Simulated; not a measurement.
# BCH5, Hartree-Fock: a self-consistent calculation at fixed positions

Program: an electronic-structure code (development build), plane waves with its own PAW datasets. The system is an isolated atom, molecule or cluster in a periodic box.

## Input

Lengths are in Å, energies in eV and positions fractional. Keys for the starting density, mixing and convergence are left out.

```yaml
crystal:
  lattice:
    - [10.52089, 0.0, 0.0]
    - [0.0, 11.520937, 0.0]
    - [0.0, 0.0, 11.935039]
  atoms:
    - { symbol: B, position: [0.492053975, 0.47945403, 0.449993309] }
    - { symbol: C, position: [0.492524243, 0.548114789, 0.56992314] }
    - { symbol: H, position: [0.473862608, 0.537027582, 0.369447471] }
    - { symbol: H, position: [0.503496685, 0.382726678, 0.444703135] }
    - { symbol: H, position: [0.419106175, 0.617273322, 0.572732548] }
    - { symbol: H, position: [0.468418628, 0.489037678, 0.630552529] }
    - { symbol: H, position: [0.580893825, 0.588554399, 0.586401775] }
kpoints:
  mp_grid: { grid: [1, 1, 1], shift: [0, 0, 0] }
magnetization:
  spin_polarized: false
scf:
  occupations: { method: fixed }
hamiltonian:
  pseudopotentials: { kind: paw }
  xc: hf
basis:
  ecutwfc: 420
```

## Result

- Free energy: -475.6491 eV per cell, -67.9499 eV per atom (its zero depends on the PAW datasets)
- Valence electrons: 12
- k-points at the start of the run: 1
- Spin: not polarised

Electrons near each atom are the smooth valence density's integral over a sphere (radii in Å: B 1.15, C 1.06, H 0.66). The spheres may overlap, only waves up to 11 Å⁻¹ are summed, and the values aren't ionic charges.

| Atom | Electrons |
|---|---|
| B 1 | 3.25 |
| C 2 | 4.63 |
| H 3 | 0.83 |
| H 4 | 0.88 |
| H 5 | 0.86 |
| H 6 | 0.98 |
| H 7 | 0.92 |

Long-wave Fourier components of the smooth valence density, as its integral over the cell times exp(-iG·r), in electrons:

| h k l | d, Å | Re | Im |
|---|---|---|---|
| 0 0 1 | 11.935 | -10.1 | 1.35 |
| 0 1 0 | 11.521 | -10.7 | 1.46 |
| 1 0 0 | 10.521 | -11.2 | -0.66 |
| 0 1 1 | 8.289 | 7.83 | -2.36 |
| 0 1 -1 | 8.289 | 10.1 | 0.01 |
| 1 0 1 | 7.892 | 9.49 | -0.67 |
| 1 0 -1 | 7.892 | 9.47 | 1.71 |
| 1 1 0 | 7.769 | 10.2 | -0.69 |
| 1 -1 0 | 7.769 | 9.85 | 1.85 |
| 1 1 1 | 6.511 | -7.52 | 1.62 |
| 1 1 -1 | 6.511 | -9.59 | -0.49 |
| 1 -1 1 | 6.511 | -9.30 | -0.41 |
| 1 -1 -1 | 6.511 | -7.25 | -2.53 |
| 0 0 2 | 5.968 | 5.64 | -2.19 |

This state isn't known to be the ground state.
